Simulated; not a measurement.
# NaPbO3, LDA with spin-orbit coupling: a self-consistent calculation at fixed positions

Program: an electronic-structure code (development build), plane waves with its own PAW datasets. The cell is a known structure type with other elements put in, at an estimated volume. It was generated, and needn't be a real material.

## Input

Lengths are in Å, energies in eV and positions fractional. Keys for the starting density, mixing and convergence are left out.

```yaml
crystal:
  lattice:
    - [3.967123, 0.0, 0.0]
    - [0.0, 3.967123, 0.0]
    - [0.0, 0.0, 3.967123]
  atoms:
    - { symbol: Na, position: [0.0, 0.0, 0.0] }
    - { symbol: Pb, position: [0.5, 0.5, 0.5] }
    - { symbol: O, position: [0.5, 0.5, 0.0] }
    - { symbol: O, position: [0.0, 0.5, 0.5] }
    - { symbol: O, position: [0.5, 0.0, 0.5] }
kpoints:
  mp_grid: { grid: [5, 5, 5], shift: [0.0, 0.0, 0.0] }
magnetization:
  noncollinear: true
  spin_orbit: true
scf:
  occupations: { method: fermi_dirac }
hamiltonian:
  pseudopotentials: { kind: paw_fr }
  xc: lda
basis:
  ecutwfc: 420
```

## Result

- Free energy: -14766.5827 eV per cell, -2953.3165 eV per atom (its zero depends on the PAW datasets)
- Energy extrapolated to zero smearing: -14766.5449 eV per cell
- Valence electrons: 41
- k-points at the start of the run: 10
- Spin: spinor wavefunctions, with every site's spin moment under 0.01 μB

Electrons near each atom are the smooth valence density's integral over a sphere (radii in Å: Na 1.40, Pb 1.40, O 0.95). The spheres may overlap, only waves up to 11 Å⁻¹ are summed, and the values aren't ionic charges.

| Atom | Electrons |
|---|---|
| Na 1 | 8.22 |
| Pb 2 | 13.04 |
| O 3 | 5.70 |
| O 4 | 5.70 |
| O 5 | 5.70 |

Long-wave Fourier components of the smooth valence density, as its integral over the cell times exp(-iG·r), in electrons:

| h k l | d, Å | Re | Im |
|---|---|---|---|
| 0 0 1 | 3.967 | -7.06 | 0.00 |
| 0 1 0 | 3.967 | -7.06 | 0.00 |
| 1 0 0 | 3.967 | -7.06 | 0.00 |
| 0 1 1 | 2.805 | 9.01 | 0.00 |
| 0 1 -1 | 2.805 | 9.01 | 0.00 |
| 1 0 1 | 2.805 | 9.01 | 0.00 |
| 1 0 -1 | 2.805 | 9.01 | 0.00 |
| 1 1 0 | 2.805 | 9.01 | 0.00 |
| 1 -1 0 | 2.805 | 9.01 | 0.00 |
| 1 1 1 | 2.290 | 11.1 | 0.00 |
| 1 1 -1 | 2.290 | 11.1 | 0.00 |
| 1 -1 1 | 2.290 | 11.1 | 0.00 |
| 1 -1 -1 | 2.290 | 11.1 | 0.00 |
| 0 0 2 | 1.984 | 18.5 | 0.00 |

This state isn't known to be the ground state.
